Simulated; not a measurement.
# V4O6, a composed functional: a self-consistent calculation at fixed positions

Program: an electronic-structure code (development build), plane waves with its own PAW datasets. The cell matches entry 1011066 of the Crystallography Open Database, at 1.000 times its volume per atom.

## Input

Lengths are in Å, energies in eV and positions fractional. Keys for the starting density, mixing and convergence are left out.

```yaml
crystal:
  lattice:
    - [5.46, 0.0, 0.0]
    - [3.22317, 4.40713, 0.0]
    - [3.22317, 1.63591, 4.09226]
  atoms:
    - { symbol: V, position: [0.1, 0.1, 0.1] }
    - { symbol: V, position: [0.4, 0.4, 0.4] }
    - { symbol: V, position: [0.9, 0.9, 0.9] }
    - { symbol: V, position: [0.6, 0.6, 0.6] }
    - { symbol: O, position: [0.7, 0.8, 0.25] }
    - { symbol: O, position: [0.25, 0.7, 0.8] }
    - { symbol: O, position: [0.8, 0.25, 0.7] }
    - { symbol: O, position: [0.3, 0.2, 0.75] }
    - { symbol: O, position: [0.75, 0.3, 0.2] }
    - { symbol: O, position: [0.2, 0.75, 0.3] }
kpoints:
  mp_grid: { grid: [3, 3, 3], shift: [0, 0, 0] }
magnetization:
  spin_polarized: false
scf:
  occupations: { method: cold, width: 0.0247 }
hamiltonian:
  pseudopotentials: { kind: paw }
  xc:
    exchange: pbe
    correlation: pbe
    exx: { coeff: 0.199, omega: 0.231 }
basis:
  ecutwfc: 420
```

## Result

The hybrid ran on the mesh above. Its free energy and density were then corrected to a 5×5×5 mesh, by adding the change that a PBE run showed between the two meshes.

- Free energy: -15022.2721 eV per cell, -1502.2272 eV per atom (its zero depends on the PAW datasets)
- Valence electrons: 88
- k-points at the start of the run: 6
- Spin: not polarised

Electrons near each atom are the smooth valence density's integral over a sphere (radii in Å: V 1.40, O 0.95). The spheres may overlap, only waves up to 11 Å⁻¹ are summed, and the values aren't ionic charges.

| Atom | Electrons |
|---|---|
| V 1 | 17.75 |
| V 2 | 17.75 |
| V 3 | 17.75 |
| V 4 | 17.75 |
| O 5 | 6.60 |
| O 6 | 6.60 |
| O 7 | 6.60 |
| O 8 | 6.60 |
| O 9 | 6.60 |
| O 10 | 6.60 |

Long-wave Fourier components of the smooth valence density, as its integral over the cell times exp(-iG·r), in electrons:

| h k l | d, Å | Re | Im |
|---|---|---|---|
| 0 1 1 | 3.649 | 20.7 | 0.00 |
| 1 0 1 | 3.649 | 20.7 | 0.00 |
| 1 1 0 | 3.649 | 20.7 | 0.00 |
| 1 1 2 | 2.705 | -32.4 | 0.00 |
| 1 2 1 | 2.705 | -32.4 | 0.00 |
| 2 1 1 | 2.705 | -32.4 | 0.00 |
| 0 1 -1 | 2.471 | 20.5 | 0.00 |
| 1 0 -1 | 2.471 | 20.5 | 0.00 |
| 1 -1 0 | 2.471 | 20.5 | 0.00 |
| 2 2 2 | 2.328 | -44.0 | 0.00 |
| 0 1 2 | 2.183 | -8.38 | 0.00 |
| 0 2 1 | 2.183 | 8.38 | 0.00 |
| 1 0 2 | 2.183 | 8.38 | 0.00 |
| 1 2 0 | 2.183 | -8.38 | 0.00 |

This state isn't known to be the ground state.
